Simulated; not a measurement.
# Ru2LaAl3, r2SCAN: a self-consistent calculation at fixed positions

Program: an electronic-structure code (development build), plane waves with its own PAW datasets. The cell is a known structure type with other elements put in, at an estimated volume. It was generated, and needn't be a real material.

## Input

Lengths are in Å, energies in eV and positions fractional. Keys for the starting density, mixing and convergence are left out.

```yaml
crystal:
  lattice:
    - [5.523292, 0.0, 0.0]
    - [-2.761646, 4.783314, 0.0]
    - [0.0, 0.0, 4.238291]
  atoms:
    - { symbol: Ru, position: [0.3333, 0.6667, 0.0] }
    - { symbol: Ru, position: [0.6666, 0.3333, 0.0] }
    - { symbol: La, position: [0.0, 0.0, 0.0] }
    - { symbol: Al, position: [0.5, 0.0, 0.5] }
    - { symbol: Al, position: [0.5, 0.5, 0.5] }
    - { symbol: Al, position: [0.0, 0.5, 0.5] }
kpoints:
  mp_grid: { grid: [4, 4, 4], shift: [0.0, 0.0, 0.5] }
magnetization:
  spin_polarized: false
scf:
  occupations: { method: fermi_dirac }
  lower_state_search: "off"
hamiltonian:
  pseudopotentials: { kind: paw }
  xc: r2scan
basis:
  ecutwfc: 500
```

## Result

- Free energy: -19670.5895 eV per cell, -3278.4316 eV per atom (its zero depends on the PAW datasets)
- Energy extrapolated to zero smearing: -19670.4954 eV per cell
- Valence electrons: 52
- k-points at the start of the run: 14
- Spin: not polarised

Electrons near each atom are the smooth valence density's integral over a sphere (radii in Å: Ru 1.40, La 1.40, Al 1.40). The spheres may overlap, only waves up to 11 Å⁻¹ are summed, and the values aren't ionic charges.

| Atom | Electrons |
|---|---|
| Ru 1 | 15.17 |
| Ru 2 | 15.17 |
| La 3 | 8.23 |
| Al 4 | 2.29 |
| Al 5 | 2.29 |
| Al 6 | 2.29 |

Long-wave Fourier components of the smooth valence density, as its integral over the cell times exp(-iG·r), in electrons:

| h k l | d, Å | Re | Im |
|---|---|---|---|
| 0 1 0 | 4.783 | -7.63 | 0.00 |
| 1 0 0 | 4.783 | -7.64 | 0.00 |
| 1 -1 0 | 4.783 | -7.64 | 0.00 |
| 0 0 1 | 4.238 | 27.2 | 0.00 |
| 0 1 1 | 3.172 | -5.10 | 0.00 |
| 0 1 -1 | 3.172 | -5.10 | 0.00 |
| 1 0 1 | 3.172 | -5.11 | 0.00 |
| 1 0 -1 | 3.172 | -5.11 | 0.00 |
| 1 -1 1 | 3.172 | -5.11 | 0.00 |
| 1 -1 -1 | 3.172 | -5.11 | 0.00 |
| 1 1 0 | 2.762 | 20.9 | 0.01 |
| 1 -2 0 | 2.762 | 20.9 | 0.01 |
| 2 -1 0 | 2.762 | 20.9 | 0.01 |
| 0 2 0 | 2.392 | -4.90 | 0.00 |

This state isn't known to be the ground state.
